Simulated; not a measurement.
# Rb2GeCl6, PBE: a self-consistent calculation at fixed positions

Program: an electronic-structure code (development build), plane waves with its own PAW datasets. The cell is a known structure type with other elements put in, at an estimated volume. It was generated, and needn't be a real material.

## Input

Lengths are in Å, energies in eV and positions fractional. Keys for the starting density, mixing and convergence are left out.

```yaml
crystal:
  lattice:
    - [0.0, 5.042205, 5.042205]
    - [5.042205, 0.0, 5.042205]
    - [5.042205, 5.042205, 0.0]
  atoms:
    - { symbol: Rb, position: [0.25, 0.25, 0.25] }
    - { symbol: Rb, position: [0.75, 0.75, 0.75] }
    - { symbol: Ge, position: [0.0, 0.0, 0.0] }
    - { symbol: Cl, position: [0.76, 0.24, 0.24] }
    - { symbol: Cl, position: [0.24, 0.76, 0.24] }
    - { symbol: Cl, position: [0.24, 0.76, 0.76] }
    - { symbol: Cl, position: [0.76, 0.24, 0.76] }
    - { symbol: Cl, position: [0.24, 0.24, 0.76] }
    - { symbol: Cl, position: [0.76, 0.76, 0.24] }
kpoints:
  mp_grid: { grid: [3, 3, 3], shift: [0.0, 0.0, 0.0] }
magnetization:
  spin_polarized: false
scf:
  occupations: { method: fermi_dirac }
  lower_state_search: "off"
hamiltonian:
  pseudopotentials: { kind: paw }
  xc: pbe
basis:
  ecutwfc: 420
```

## Result

- Free energy: -17318.9023 eV per cell, -1924.3225 eV per atom (its zero depends on the PAW datasets)
- Energy extrapolated to zero smearing: -17318.9019 eV per cell
- Valence electrons: 74
- k-points at the start of the run: 4
- Spin: not polarised

Electrons near each atom are the smooth valence density's integral over a sphere (radii in Å: Rb 1.40, Ge 1.40, Cl 1.28). The spheres may overlap, only waves up to 11 Å⁻¹ are summed, and the values aren't ionic charges.

| Atom | Electrons |
|---|---|
| Rb 1 | 7.43 |
| Rb 2 | 7.43 |
| Ge 3 | 12.77 |
| Cl 4 | 6.18 |
| Cl 5 | 6.18 |
| Cl 6 | 6.18 |
| Cl 7 | 6.18 |
| Cl 8 | 6.18 |
| Cl 9 | 6.18 |

Long-wave Fourier components of the smooth valence density, as its integral over the cell times exp(-iG·r), in electrons:

| h k l | d, Å | Re | Im |
|---|---|---|---|
| 0 0 1 | 5.822 | 14.4 | 0.00 |
| 0 1 0 | 5.822 | 14.4 | 0.00 |
| 1 0 0 | 5.822 | 14.4 | 0.00 |
| 1 1 1 | 5.822 | 14.4 | 0.00 |
| 0 1 1 | 5.042 | 9.80 | 0.00 |
| 1 0 1 | 5.042 | 9.80 | 0.00 |
| 1 1 0 | 5.042 | 9.80 | 0.00 |
| 0 1 -1 | 3.565 | 11.8 | 0.00 |
| 1 0 -1 | 3.565 | 11.8 | 0.00 |
| 1 1 2 | 3.565 | 11.8 | 0.00 |
| 1 2 1 | 3.565 | 11.8 | 0.00 |
| 1 -1 0 | 3.565 | 11.8 | 0.00 |
| 2 1 1 | 3.565 | 11.8 | 0.00 |
| 0 1 2 | 3.041 | 9.08 | 0.00 |

This state isn't known to be the ground state.
